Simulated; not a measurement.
# Co6Yb2B4, PBEsol: a self-consistent calculation at fixed positions

Program: an electronic-structure code (development build), plane waves with its own PAW datasets. The cell is strained, with displaced atoms. It was generated, and needn't be a real material.

## Input

Lengths are in Å, energies in eV and positions fractional. Keys for the starting density, mixing and convergence are left out.

```yaml
crystal:
  lattice:
    - [5.139055, -0.001454, -0.00306]
    - [-2.572641, 4.450462, 3.114361]
    - [2.568932, -4.451955, 3.113434]
  atoms:
    - { symbol: Co, position: [0.517126, 0.252787, 0.255748] }
    - { symbol: Co, position: [0.495439, 0.758899, 0.763477] }
    - { symbol: Co, position: [0.503064, 0.500988, 0.97862] }
    - { symbol: Co, position: [0.476575, 0.985219, 0.484691] }
    - { symbol: Co, position: [0.017454, 0.511393, 0.012983] }
    - { symbol: Co, position: [0.98774, 0.012344, 0.518467] }
    - { symbol: Yb, position: [0.981483, 0.999569, 0.026933] }
    - { symbol: Yb, position: [0.005208, 0.500813, 0.496287] }
    - { symbol: B, position: [0.337845, 0.821924, 0.15142] }
    - { symbol: B, position: [0.335638, 0.331443, 0.663243] }
    - { symbol: B, position: [0.66299, 0.659402, 0.347095] }
    - { symbol: B, position: [0.687058, 0.17045, 0.828622] }
kpoints:
  mp_grid: { grid: [4, 4, 4], shift: [0.0, 0.0, 0.0] }
magnetization:
  spin_polarized: false
scf:
  occupations: { method: fermi_dirac, width: 0.0756 }
  lower_state_search: "off"
hamiltonian:
  pseudopotentials: { kind: paw }
  xc: pbesol
basis:
  ecutwfc: 420
```

## Result

- Free energy: -58525.3996 eV per cell, -4877.1166 eV per atom (its zero depends on the PAW datasets)
- Energy extrapolated to zero smearing: -58525.2217 eV per cell
- Valence electrons: 162
- k-points at the start of the run: 36
- Spin: not polarised

Electrons near each atom are the smooth valence density's integral over a sphere (radii in Å: Co 1.39, Yb 1.40, B 1.15). The spheres may overlap, only waves up to 11 Å⁻¹ are summed, and the values aren't ionic charges.

| Atom | Electrons |
|---|---|
| Co 1 | 17.10 |
| Co 2 | 17.22 |
| Co 3 | 17.10 |
| Co 4 | 17.10 |
| Co 5 | 17.19 |
| Co 6 | 17.14 |
| Yb 7 | 22.16 |
| Yb 8 | 22.18 |
| B 9 | 2.96 |
| B 10 | 2.84 |
| B 11 | 2.76 |
| B 12 | 2.80 |

Long-wave Fourier components of the smooth valence density, as its integral over the cell times exp(-iG·r), in electrons:

| h k l | d, Å | Re | Im |
|---|---|---|---|
| 0 0 1 | 5.104 | 0.35 | -2.67 |
| 0 1 0 | 5.102 | 0.25 | 1.54 |
| 1 -1 1 | 4.452 | 5.52 | 6.10 |
| 0 1 -1 | 4.450 | 5.96 | 4.91 |
| 1 0 0 | 4.449 | 6.00 | 0.59 |
| 1 -1 0 | 3.966 | -2.73 | 4.77 |
| 1 0 1 | 3.962 | 0.65 | -1.36 |
| 0 1 1 | 3.114 | -37.1 | 0.69 |
| 1 -2 1 | 2.961 | -1.74 | -3.83 |
| 1 0 -1 | 2.961 | -2.40 | 4.96 |
| 1 -1 2 | 2.960 | 0.85 | -2.29 |
| 1 1 0 | 2.958 | 2.01 | 1.31 |
| 0 1 -2 | 2.679 | 0.12 | 9.19 |
| 0 2 -1 | 2.678 | -0.02 | 0.33 |

This state isn't known to be the ground state.
